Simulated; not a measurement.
# SiCs2F6, PBE with spin-orbit coupling: a self-consistent calculation at fixed positions

Program: an electronic-structure code (development build), plane waves with its own PAW datasets. The cell is strained, with displaced atoms. It was generated, and needn't be a real material.

## Input

Lengths are in Å, energies in eV and positions fractional. Keys for the starting density, mixing and convergence are left out.

```yaml
crystal:
  lattice:
    - [-0.010299, 4.471243, 4.35492]
    - [4.50162, 0.022591, 4.32203]
    - [4.537312, 4.474045, -0.013101]
  atoms:
    - { symbol: Si, position: [0.982762, 0.010491, 0.994834] }
    - { symbol: Cs, position: [0.234923, 0.273771, 0.240837] }
    - { symbol: Cs, position: [0.731606, 0.729063, 0.783977] }
    - { symbol: F, position: [0.808504, 0.203292, 0.197812] }
    - { symbol: F, position: [0.219659, 0.76603, 0.220429] }
    - { symbol: F, position: [0.208287, 0.82916, 0.784409] }
    - { symbol: F, position: [0.794726, 0.216953, 0.793417] }
    - { symbol: F, position: [0.187472, 0.23015, 0.779568] }
    - { symbol: F, position: [0.788058, 0.783296, 0.224291] }
kpoints:
  mp_grid: { grid: [4, 4, 4], shift: [0.5, 0.5, 0.5] }
magnetization:
  noncollinear: true
  spin_orbit: true
scf:
  occupations: { method: fermi_dirac }
hamiltonian:
  pseudopotentials: { kind: paw_fr }
  xc: pbe
basis:
  ecutwfc: 420
```

## Result

- Free energy: -16846.4538 eV per cell, -1871.8282 eV per atom (its zero depends on the PAW datasets)
- Energy extrapolated to zero smearing: -16846.4538 eV per cell
- Valence electrons: 64
- k-points at the start of the run: 32
- Spin: spinor wavefunctions, with every site's spin moment under 0.01 μB

Electrons near each atom are the smooth valence density's integral over a sphere (radii in Å: Si 1.40, Cs 1.40, F 0.96). The spheres may overlap, only waves up to 11 Å⁻¹ are summed, and the values aren't ionic charges.

| Atom | Electrons |
|---|---|
| Si 1 | 5.29 |
| Cs 2 | 6.71 |
| Cs 3 | 6.71 |
| F 4 | 6.73 |
| F 5 | 6.66 |
| F 6 | 6.73 |
| F 7 | 6.75 |
| F 8 | 6.72 |
| F 9 | 6.70 |

Long-wave Fourier components of the smooth valence density, as its integral over the cell times exp(-iG·r), in electrons:

| h k l | d, Å | Re | Im |
|---|---|---|---|
| 0 0 1 | 5.148 | 12.5 | -0.05 |
| 1 0 0 | 5.145 | 13.2 | 0.07 |
| 1 1 1 | 5.128 | 14.8 | -0.45 |
| 0 1 0 | 5.094 | 9.65 | -0.58 |
| 0 1 1 | 4.524 | 6.72 | 0.75 |
| 1 0 1 | 4.461 | 5.25 | 1.83 |
| 1 1 0 | 4.345 | 5.48 | -3.12 |
| 1 1 2 | 3.186 | 0.01 | 0.99 |
| 1 -1 0 | 3.168 | -0.37 | 2.86 |
| 1 0 -1 | 3.150 | -0.58 | 1.35 |
| 2 1 1 | 3.120 | -0.18 | -0.86 |
| 1 2 1 | 3.118 | 0.39 | 2.09 |
| 0 1 -1 | 3.106 | -2.88 | -2.12 |
| 0 1 2 | 2.725 | -3.49 | -0.19 |

This state isn't known to be the ground state.
